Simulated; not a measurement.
# Bi3, r2SCAN: a self-consistent calculation at fixed positions

Program: an electronic-structure code (development build), plane waves with its own PAW datasets. The cell is a crystal's, with a point defect. It was generated, and needn't be a real material.

## Input

Lengths are in Å, energies in eV and positions fractional. Keys for the starting density, mixing and convergence are left out.

```yaml
crystal:
  lattice:
    - [4.839285, 0.027621, -0.041292]
    - [0.027621, 5.048291, 0.034347]
    - [-0.041292, 0.034347, 4.612437]
  atoms:
    - { symbol: Bi, position: [0.002432, 0.484145, 0.466841] }
    - { symbol: Bi, position: [0.475125, 0.004953, 0.489535] }
    - { symbol: Bi, position: [0.504425, 0.493677, 0.994653] }
kpoints:
  mp_grid: { grid: [4, 4, 4], shift: [0.5, 0.5, 0.5] }
magnetization:
  spin_polarized: false
scf:
  occupations: { method: gaussian, width: 0.0124 }
  lower_state_search: "off"
hamiltonian:
  pseudopotentials: { kind: paw }
  xc: r2scan
basis:
  ecutwfc: 500
```

## Result

- Free energy: -37232.5969 eV per cell, -12410.8656 eV per atom (its zero depends on the PAW datasets)
- Energy extrapolated to zero smearing: -37232.5967 eV per cell
- Valence electrons: 45
- k-points at the start of the run: 32
- Spin: not polarised

Electrons near each atom are the smooth valence density's integral over a sphere (radii in Å: Bi 1.40). The spheres may overlap, only waves up to 11 Å⁻¹ are summed, and the values aren't ionic charges.

| Atom | Electrons |
|---|---|
| Bi 1 | 12.74 |
| Bi 2 | 12.72 |
| Bi 3 | 12.74 |

Long-wave Fourier components of the smooth valence density, as its integral over the cell times exp(-iG·r), in electrons:

| h k l | d, Å | Re | Im |
|---|---|---|---|
| 0 1 0 | 5.048 | -11.5 | -1.98 |
| 1 0 0 | 4.838 | -11.2 | -1.63 |
| 0 0 1 | 4.612 | -10.8 | -2.65 |
| 1 1 0 | 3.513 | -9.02 | -1.79 |
| 1 -1 0 | 3.473 | -8.86 | -1.26 |
| 0 1 1 | 3.429 | -9.32 | 1.76 |
| 0 1 -1 | 3.381 | -8.83 | -0.16 |
| 1 0 -1 | 3.368 | -8.57 | 3.28 |
| 1 0 1 | 3.309 | -8.71 | 0.21 |
| 1 -1 -1 | 2.805 | 21.4 | -2.17 |
| 1 1 -1 | 2.798 | 21.7 | -0.62 |
| 1 1 1 | 2.791 | 21.3 | 3.80 |
| 1 -1 1 | 2.745 | 21.0 | 2.20 |
| 0 2 0 | 2.524 | 18.9 | 1.36 |

This state isn't known to be the ground state.
